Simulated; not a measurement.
# Si2Co4O8, r2SCAN: a self-consistent calculation at fixed positions

Program: an electronic-structure code (development build), plane waves with its own PAW datasets. The cell is a known structure type with other elements put in, at an estimated volume. It was generated, and needn't be a real material.

## Input

Lengths are in Å, energies in eV and positions fractional. Keys for the starting density, mixing and convergence are left out.

```yaml
crystal:
  lattice:
    - [0.0, 5.57554903, 0.0]
    - [4.87254502, -2.78777502, 0.0]
    - [0.0, 0.0, -4.7222476]
  atoms:
    - { symbol: Si, position: [0.333, 0.666, 0.1013] }
    - { symbol: Si, position: [0.667, 0.334, 0.8987] }
    - { symbol: Co, position: [0.0, 0.0, 0.0] }
    - { symbol: Co, position: [0.5, 0.0, 0.5] }
    - { symbol: Co, position: [0.5, 0.5, 0.5] }
    - { symbol: Co, position: [0.0, 0.5, 0.5] }
    - { symbol: O, position: [0.8194, 0.6388, 0.778] }
    - { symbol: O, position: [0.1806, 0.3612, 0.222] }
    - { symbol: O, position: [0.3341, 0.6682, 0.7647] }
    - { symbol: O, position: [0.6659, 0.3318, 0.2353] }
    - { symbol: O, position: [0.3611, 0.1816, 0.7747] }
    - { symbol: O, position: [0.1795, 0.8184, 0.2253] }
    - { symbol: O, position: [0.6389, 0.8184, 0.2253] }
    - { symbol: O, position: [0.8205, 0.1816, 0.7747] }
kpoints:
  mp_grid: { grid: [4, 4, 4], shift: [0.0, 0.5, 0.5] }
magnetization:
  spin_polarized: false
scf:
  occupations: { method: fermi_dirac }
  lower_state_search: "off"
hamiltonian:
  pseudopotentials: { kind: paw }
  xc: r2scan
basis:
  ecutwfc: 500
```

## Result

- Free energy: -26352.2334 eV per cell, -1882.3024 eV per atom (its zero depends on the PAW datasets)
- Energy extrapolated to zero smearing: -26351.9633 eV per cell
- Valence electrons: 124
- k-points at the start of the run: 20
- Spin: not polarised

Electrons near each atom are the smooth valence density's integral over a sphere (radii in Å: Si 1.40, Co 1.39, O 0.95). The spheres may overlap, only waves up to 11 Å⁻¹ are summed, and the values aren't ionic charges.

| Atom | Electrons |
|---|---|
| Si 1 | 8.25 |
| Si 2 | 8.25 |
| Co 3 | 16.79 |
| Co 4 | 17.18 |
| Co 5 | 17.18 |
| Co 6 | 17.18 |
| O 7 | 5.92 |
| O 8 | 5.92 |
| O 9 | 5.94 |
| O 10 | 5.94 |
| O 11 | 5.92 |
| O 12 | 5.92 |
| O 13 | 5.92 |
| O 14 | 5.92 |

Long-wave Fourier components of the smooth valence density, as the integral over the cell of the density times exp(-iG·r), in electrons:

| h k l | d, Å | Re | Im |
|---|---|---|---|
| 0 1 0 | 4.872 | -5.53 | 0.00 |
| 1 -1 0 | 4.839 | -5.42 | 0.00 |
| 1 0 0 | 4.839 | -5.42 | 0.00 |
| 0 0 1 | 4.722 | -19.9 | 0.00 |
| 0 1 1 | 3.391 | 28.1 | 0.00 |
| 0 1 -1 | 3.391 | 22.1 | 0.00 |
| 1 -1 1 | 3.380 | 28.3 | 0.00 |
| 1 -1 -1 | 3.380 | 22.4 | 0.00 |
| 1 0 1 | 3.380 | 22.4 | 0.00 |
| 1 0 -1 | 3.380 | 28.3 | 0.00 |
| 1 1 0 | 2.807 | 2.18 | 0.00 |
| 1 -2 0 | 2.807 | 2.18 | 0.00 |
| 2 -1 0 | 2.788 | 2.10 | 0.00 |
| 0 2 0 | 2.436 | 28.8 | 0.00 |

This state isn't known to be the ground state. Spin polarisation was switched off, and a magnetic state may lie much lower.
